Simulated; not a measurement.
# Cl2GdAu2, PBE with spin-orbit coupling: a self-consistent calculation at fixed positions

Program: an electronic-structure code (development build), plane waves with its own PAW datasets. The cell is a known structure type with other elements put in, at an estimated volume. It was generated, and needn't be a real material.

## Input

Lengths are in Å, energies in eV and positions fractional. Keys for the starting density, mixing and convergence are left out.

```yaml
crystal:
  lattice:
    - [0.0, 4.63190757, 0.0]
    - [4.63190757, 0.0, 0.0]
    - [2.31595328, 2.31595328, -5.37415916]
  atoms:
    - { symbol: Cl, position: [0.38, 0.38, 0.24] }
    - { symbol: Cl, position: [0.62, 0.62, 0.76] }
    - { symbol: Gd, position: [0.0, 0.0, 0.0], spin: 7, spin_axis: [0.76988, -0.24643, -0.5887] }
    - { symbol: Au, position: [0.75, 0.25, 0.5] }
    - { symbol: Au, position: [0.25, 0.75, 0.5] }
kpoints:
  mp_grid: { grid: [4, 4, 4], shift: [0.0, 0.0, 0.0] }
magnetization:
  noncollinear: true
  spin_orbit: true
scf:
  occupations: { method: fermi_dirac, width: 0.0172 }
hamiltonian:
  pseudopotentials: { kind: paw_fr }
  xc: pbe
basis:
  ecutwfc: 420
```

## Result

- Free energy: -37874.8543 eV per cell, -7574.9709 eV per atom (its zero depends on the PAW datasets)
- Energy extrapolated to zero smearing: -37874.8501 eV per cell
- Valence electrons: 70
- k-points at the start of the run: 36
- Spin: spinor wavefunctions
- Total spin moment of the cell: about (0.0, 0.0, -6.7) μB

Electrons near each atom are the smooth valence density's integral over a sphere (radii in Å: Cl 1.28, Gd 1.40, Au 1.40). The spheres may overlap, only waves up to 11 Å⁻¹ are summed, and the values aren't ionic charges. The spin moments are the program's own, under a smooth weight round each atom that overlaps its neighbours', so an atom can show some of a neighbour's spin and they needn't add up to the total.

| Atom | Electrons | Spin moment (x, y, z), μB |
|---|---|---|
| Cl 1 | 6.23 | 0.00, 0.00, 0.01 |
| Cl 2 | 6.23 | 0.00, 0.00, 0.01 |
| Gd 3 | 15.50 | 0.00, 0.00, -6.34 |
| Au 4 | 17.73 | 0.00, 0.00, 0.01 |
| Au 5 | 17.73 | 0.00, 0.00, 0.01 |

Long-wave Fourier components of the smooth valence density, as its integral over the cell times exp(-iG·r), in electrons:

| h k l | d, Å | Re | Im |
|---|---|---|---|
| 0 0 1 | 5.374 | -17.2 | 0.00 |
| 0 1 0 | 4.254 | 5.86 | 0.00 |
| 1 0 0 | 4.254 | 5.86 | 0.00 |
| 0 1 1 | 4.254 | 5.86 | 0.00 |
| 1 0 1 | 4.254 | 5.86 | 0.00 |
| 1 -1 0 | 3.275 | -6.21 | 0.00 |
| 1 1 1 | 3.275 | -6.21 | 0.00 |
| 0 1 -1 | 2.834 | 13.9 | 0.00 |
| 1 0 -1 | 2.834 | 13.9 | 0.00 |
| 0 1 2 | 2.834 | 13.9 | 0.00 |
| 1 0 2 | 2.834 | 13.9 | 0.00 |
| 1 1 0 | 2.797 | 32.2 | 0.00 |
| 1 -1 1 | 2.797 | 32.2 | 0.00 |
| 1 -1 -1 | 2.797 | 32.2 | 0.00 |

This state isn't known to be the ground state.
